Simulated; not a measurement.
# SnSrLi2Se4, r2SCAN with spin-orbit coupling: a self-consistent calculation at fixed positions

Program: an electronic-structure code (development build), plane waves with its own PAW datasets. The cell is a known structure type with other elements put in, at an estimated volume. It was generated, and needn't be a real material.

## Input

Lengths are in Å, energies in eV and positions fractional. Keys for the starting density, mixing and convergence are left out.

```yaml
crystal:
  lattice:
    - [-3.499982, 3.499982, 4.161714]
    - [3.499982, -3.499982, 4.161714]
    - [3.499982, 3.499982, -4.161714]
  atoms:
    - { symbol: Sn, position: [0.0, 0.0, 0.0] }
    - { symbol: Sr, position: [0.5, 0.5, 0.0] }
    - { symbol: Li, position: [0.25, 0.75, 0.5] }
    - { symbol: Li, position: [0.75, 0.25, 0.5] }
    - { symbol: Se, position: [0.03526, 0.03526, 0.4132] }
    - { symbol: Se, position: [0.96474, 0.37794, 0.0] }
    - { symbol: Se, position: [0.62206, 0.62206, 0.5868] }
    - { symbol: Se, position: [0.37794, 0.96474, 0.0] }
kpoints:
  mp_grid: { grid: [4, 4, 4], shift: [0.5, 0.5, 0.5] }
magnetization:
  noncollinear: true
  spin_orbit: true
scf:
  occupations: { method: gaussian, width: 0.0227 }
hamiltonian:
  pseudopotentials: { kind: paw_fr }
  xc: r2scan
basis:
  ecutwfc: 500
```

## Result

- Free energy: -31899.4034 eV per cell, -3987.4254 eV per atom (its zero depends on the PAW datasets)
- Energy extrapolated to zero smearing: -31899.4034 eV per cell
- Valence electrons: 94
- k-points at the start of the run: 11
- Spin: spinor wavefunctions, with every site's spin moment under 0.01 μB

Electrons near each atom are the smooth valence density's integral over a sphere (radii in Å: Sn 1.40, Sr 1.40, Li 1.40, Se 1.40). The spheres may overlap, only waves up to 11 Å⁻¹ are summed, and the values aren't ionic charges.

| Atom | Electrons |
|---|---|
| Sn 1 | 12.39 |
| Sr 2 | 7.95 |
| Li 3 | 2.71 |
| Li 4 | 2.71 |
| Se 5 | 15.13 |
| Se 6 | 15.13 |
| Se 7 | 15.13 |
| Se 8 | 15.13 |

Long-wave Fourier components of the smooth valence density, as its integral over the cell times exp(-iG·r), in electrons:

| h k l | d, Å | Re | Im |
|---|---|---|---|
| 0 1 0 | 5.357 | 11.2 | 0.00 |
| 0 1 -1 | 5.357 | 11.2 | 0.00 |
| 1 0 0 | 5.357 | 11.2 | 0.00 |
| 1 0 -1 | 5.357 | 11.2 | 0.00 |
| 0 0 1 | 4.950 | 17.3 | 0.00 |
| 1 -1 0 | 4.950 | 17.3 | 0.00 |
| 1 1 -1 | 4.162 | -16.6 | 0.00 |
| 1 -1 1 | 3.500 | -22.6 | 0.00 |
| 1 -1 -1 | 3.500 | -22.6 | 0.00 |
| 0 2 -1 | 3.185 | 15.4 | 35.3 |
| 1 1 0 | 3.185 | 15.4 | -35.3 |
| 1 1 -2 | 3.185 | 15.4 | -35.3 |
| 2 0 -1 | 3.185 | 15.4 | 35.3 |
| 0 1 1 | 2.930 | -1.26 | -19.1 |

This state isn't known to be the ground state.
